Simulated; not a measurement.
# Au3In3La3, r2SCAN: a self-consistent calculation at fixed positions

Program: an electronic-structure code (development build), plane waves with its own PAW datasets. The cell is a crystal's, with a point defect. It was generated, and needn't be a real material.

## Input

Lengths are in Å, energies in eV and positions fractional. Keys for the starting density, mixing and convergence are left out.

```yaml
crystal:
  lattice:
    - [7.781362, 0.038469, 0.093794]
    - [-3.857366, 6.574399, -0.17378]
    - [0.052377, -0.081817, 4.297456]
  atoms:
    - { symbol: Au, position: [0.022804, 0.993865, 0.499575] }
    - { symbol: In, position: [0.225107, 0.977972, 0.993774] }
    - { symbol: In, position: [0.754976, 0.747062, 0.013233] }
    - { symbol: La, position: [0.009432, 0.252909, 0.980596] }
    - { symbol: Au, position: [0.337482, 0.665444, 0.999222] }
    - { symbol: Au, position: [0.656654, 0.337705, 0.973216] }
    - { symbol: La, position: [0.581445, 0.008698, 0.467123] }
    - { symbol: La, position: [0.410912, 0.437766, 0.494127] }
    - { symbol: In, position: [0.999676, 0.573962, 0.513836] }
kpoints:
  mp_grid: { grid: [3, 3, 4], shift: [0.0, 0.0, 0.0] }
magnetization:
  spin_polarized: false
scf:
  occupations: { method: fermi_dirac }
  lower_state_search: "off"
hamiltonian:
  pseudopotentials: { kind: paw }
  xc: r2scan
basis:
  ecutwfc: 500
```

## Result

- Free energy: -75125.3635 eV per cell, -8347.2626 eV per atom (its zero depends on the PAW datasets)
- Energy extrapolated to zero smearing: -75125.2877 eV per cell
- Valence electrons: 129
- k-points at the start of the run: 19
- Spin: not polarised

Electrons near each atom are the smooth valence density's integral over a sphere (radii in Å: Au 1.40, In 1.40, La 1.40). The spheres may overlap, only waves up to 11 Å⁻¹ are summed, and the values aren't ionic charges.

| Atom | Electrons |
|---|---|
| Au 1 | 18.07 |
| In 2 | 11.58 |
| In 3 | 11.55 |
| La 4 | 8.39 |
| Au 5 | 18.03 |
| Au 6 | 17.94 |
| La 7 | 8.21 |
| La 8 | 8.27 |
| In 9 | 11.40 |

Long-wave Fourier components of the smooth valence density, as its integral over the cell times exp(-iG·r), in electrons:

| h k l | d, Å | Re | Im |
|---|---|---|---|
| 1 0 0 | 6.731 | 5.91 | -3.51 |
| 1 -1 0 | 6.668 | 4.15 | -6.70 |
| 0 1 0 | 6.590 | 0.84 | 6.47 |
| 0 0 1 | 4.294 | 18.2 | 2.18 |
| 2 -1 0 | 3.890 | 24.6 | -2.51 |
| 1 1 0 | 3.843 | 25.5 | -3.88 |
| 1 -2 0 | 3.808 | 29.0 | -9.26 |
| 1 -1 1 | 3.679 | -6.53 | -2.53 |
| 0 1 -1 | 3.663 | -14.3 | 5.36 |
| 1 0 1 | 3.623 | -21.3 | 2.78 |
| 1 0 -1 | 3.618 | -20.7 | 0.35 |
| 1 -1 -1 | 3.546 | -11.3 | 0.68 |
| 0 1 1 | 3.536 | -8.53 | 0.44 |
| 2 0 0 | 3.365 | 2.86 | -6.41 |

This state isn't known to be the ground state.
